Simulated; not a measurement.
# Zn4Pd2O8, PBE: a self-consistent calculation at fixed positions

Program: an electronic-structure code (development build), plane waves with its own PAW datasets. The cell is a slab in vacuum. It was generated, and needn't be a real material.

## Input

Lengths are in Å, energies in eV and positions fractional. Keys for the starting density, mixing and convergence are left out.

```yaml
crystal:
  lattice:
    - [5.893085, 0.0, 0.0]
    - [0.021772, 6.083825, 0.0]
    - [0.0, 0.0, 20.2228649]
  atoms:
    - { symbol: Zn, position: [0.541297, 0.450719, 0.42114271] }
    - { symbol: Zn, position: [0.840867, 0.182591, 0.53013739] }
    - { symbol: Zn, position: [0.814382, 0.702848, 0.52900242] }
    - { symbol: Zn, position: [0.056106, 0.444849, 0.42031631] }
    - { symbol: Pd, position: [0.338, 0.408467, 0.57968369] }
    - { symbol: Pd, position: [0.352917, 0.95606, 0.47161709] }
    - { symbol: O, position: [0.624627, 0.949783, 0.54094817] }
    - { symbol: O, position: [0.798337, 0.647779, 0.42792964] }
    - { symbol: O, position: [0.309722, 0.687593, 0.42413914] }
    - { symbol: O, position: [0.581387, 0.406889, 0.52359556] }
    - { symbol: O, position: [0.298883, 0.201823, 0.42981049] }
    - { symbol: O, position: [0.100429, 0.461158, 0.53740041] }
    - { symbol: O, position: [0.101905, 0.890449, 0.53351352] }
    - { symbol: O, position: [0.817485, 0.162758, 0.42774567] }
kpoints:
  mp_grid: { grid: [3, 3, 1], shift: [0.5, 0.5, 0.0] }
magnetization:
  spin_polarized: false
scf:
  occupations: { method: gaussian, width: 0.2033 }
  lower_state_search: "off"
hamiltonian:
  pseudopotentials: { kind: paw }
  xc: pbe
efield:
  axis: 3
  dipole_correction: true
basis:
  ecutwfc: 420
```

## Result

- Free energy: -31744.0597 eV per cell, -2267.4328 eV per atom (its zero depends on the PAW datasets)
- Energy extrapolated to zero smearing: -31743.9340 eV per cell
- Valence electrons: 132
- k-points at the start of the run: 5
- Spin: not polarised

Electrons near each atom are the smooth valence density's integral over a sphere (radii in Å: Zn 1.40, Pd 1.40, O 0.95). The spheres may overlap, only waves up to 11 Å⁻¹ are summed, and the values aren't ionic charges.

| Atom | Electrons |
|---|---|
| Zn 1 | 11.57 |
| Zn 2 | 11.48 |
| Zn 3 | 11.56 |
| Zn 4 | 11.37 |
| Pd 5 | 18.05 |
| Pd 6 | 17.81 |
| O 7 | 5.60 |
| O 8 | 5.57 |
| O 9 | 5.59 |
| O 10 | 5.68 |
| O 11 | 5.69 |
| O 12 | 5.75 |
| O 13 | 5.49 |
| O 14 | 5.40 |

Long-wave Fourier components of the smooth valence density, as its integral over the cell times exp(-iG·r), in electrons:

| h k l | d, Å | Re | Im |
|---|---|---|---|
| 0 0 1 | 20.223 | -122 | -7.10 |
| 0 0 2 | 10.111 | 94.9 | 11.4 |
| 0 0 3 | 6.741 | -58.0 | -11.1 |
| 0 1 0 | 6.084 | -18.1 | -10.1 |
| 1 0 0 | 5.893 | -7.65 | -8.04 |
| 0 1 1 | 5.826 | 15.3 | 9.93 |
| 0 1 -1 | 5.826 | 13.1 | 6.78 |
| 1 0 1 | 5.658 | 7.07 | 6.00 |
| 1 0 -1 | 5.658 | 6.16 | 6.56 |
| 0 1 2 | 5.213 | -5.78 | -6.10 |
| 0 1 -2 | 5.213 | -2.03 | -1.31 |
| 1 0 2 | 5.091 | -3.47 | -1.93 |
| 1 0 -2 | 5.091 | -4.26 | -1.31 |
| 0 0 4 | 5.056 | 20.4 | 5.81 |

This state isn't known to be the ground state.
